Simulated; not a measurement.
# I2O4Sr2Hg2, r2SCAN: a self-consistent calculation at fixed positions

Program: an electronic-structure code (development build), plane waves with its own PAW datasets. The cell is a known structure type with other elements put in, at an estimated volume. It was generated, and needn't be a real material.

## Input

Lengths are in Å, energies in eV and positions fractional. Keys for the starting density, mixing and convergence are left out.

```yaml
crystal:
  lattice:
    - [5.71393, 0.0, 0.0]
    - [2.856965, -6.584696, 0.0]
    - [0.0, 0.0, -5.581598]
  atoms:
    - { symbol: I, position: [0.7445, 0.511, 0.75] }
    - { symbol: I, position: [0.2555, 0.489, 0.25] }
    - { symbol: O, position: [0.247, 0.0, 0.0] }
    - { symbol: O, position: [0.753, 0.0, 0.5] }
    - { symbol: O, position: [0.753, 0.0, 0.0] }
    - { symbol: O, position: [0.247, 0.0, 0.5] }
    - { symbol: Sr, position: [0.405, 0.19, 0.75] }
    - { symbol: Sr, position: [0.595, 0.81, 0.25] }
    - { symbol: Hg, position: [0.0739, 0.8522, 0.75] }
    - { symbol: Hg, position: [0.9261, 0.1478, 0.25] }
kpoints:
  mp_grid: { grid: [4, 3, 3], shift: [0.0, 0.0, 0.0] }
magnetization:
  spin_polarized: false
scf:
  occupations: { method: fermi_dirac, width: 0.0143 }
  lower_state_search: "off"
hamiltonian:
  pseudopotentials: { kind: paw }
  xc: r2scan
basis:
  ecutwfc: 500
```

## Result

- Free energy: -52097.1405 eV per cell, -5209.7141 eV per atom (its zero depends on the PAW datasets)
- Energy extrapolated to zero smearing: -52097.1372 eV per cell
- Valence electrons: 118
- k-points at the start of the run: 14
- Spin: not polarised

Electrons near each atom are the smooth valence density's integral over a sphere (radii in Å: I 1.40, O 0.95, Sr 1.40, Hg 1.40). The spheres may overlap, only waves up to 11 Å⁻¹ are summed, and the values aren't ionic charges.

| Atom | Electrons |
|---|---|
| I 1 | 15.14 |
| I 2 | 15.14 |
| O 3 | 5.60 |
| O 4 | 5.60 |
| O 5 | 5.60 |
| O 6 | 5.60 |
| Sr 7 | 8.20 |
| Sr 8 | 8.20 |
| Hg 9 | 18.52 |
| Hg 10 | 18.52 |

Long-wave Fourier components of the smooth valence density, as its integral over the cell times exp(-iG·r), in electrons:

| h k l | d, Å | Re | Im |
|---|---|---|---|
| 0 1 0 | 6.585 | 20.3 | 0.00 |
| 1 0 0 | 5.242 | 17.2 | 0.00 |
| 1 1 0 | 5.242 | 17.2 | 0.00 |
| 0 1 1 | 4.258 | -14.4 | 0.00 |
| 0 1 -1 | 4.258 | 14.4 | 0.00 |
| 1 0 1 | 3.821 | -4.46 | 0.00 |
| 1 0 -1 | 3.821 | 4.46 | 0.00 |
| 1 1 1 | 3.821 | 4.46 | 0.00 |
| 1 1 -1 | 3.821 | -4.46 | 0.00 |
| 1 2 0 | 3.481 | 9.93 | 0.00 |
| 1 -1 0 | 3.481 | 9.93 | 0.00 |
| 0 2 0 | 3.292 | 25.5 | 0.00 |
| 1 2 1 | 2.954 | -53.1 | 0.00 |
| 1 2 -1 | 2.954 | 53.1 | 0.00 |

This state isn't known to be the ground state.
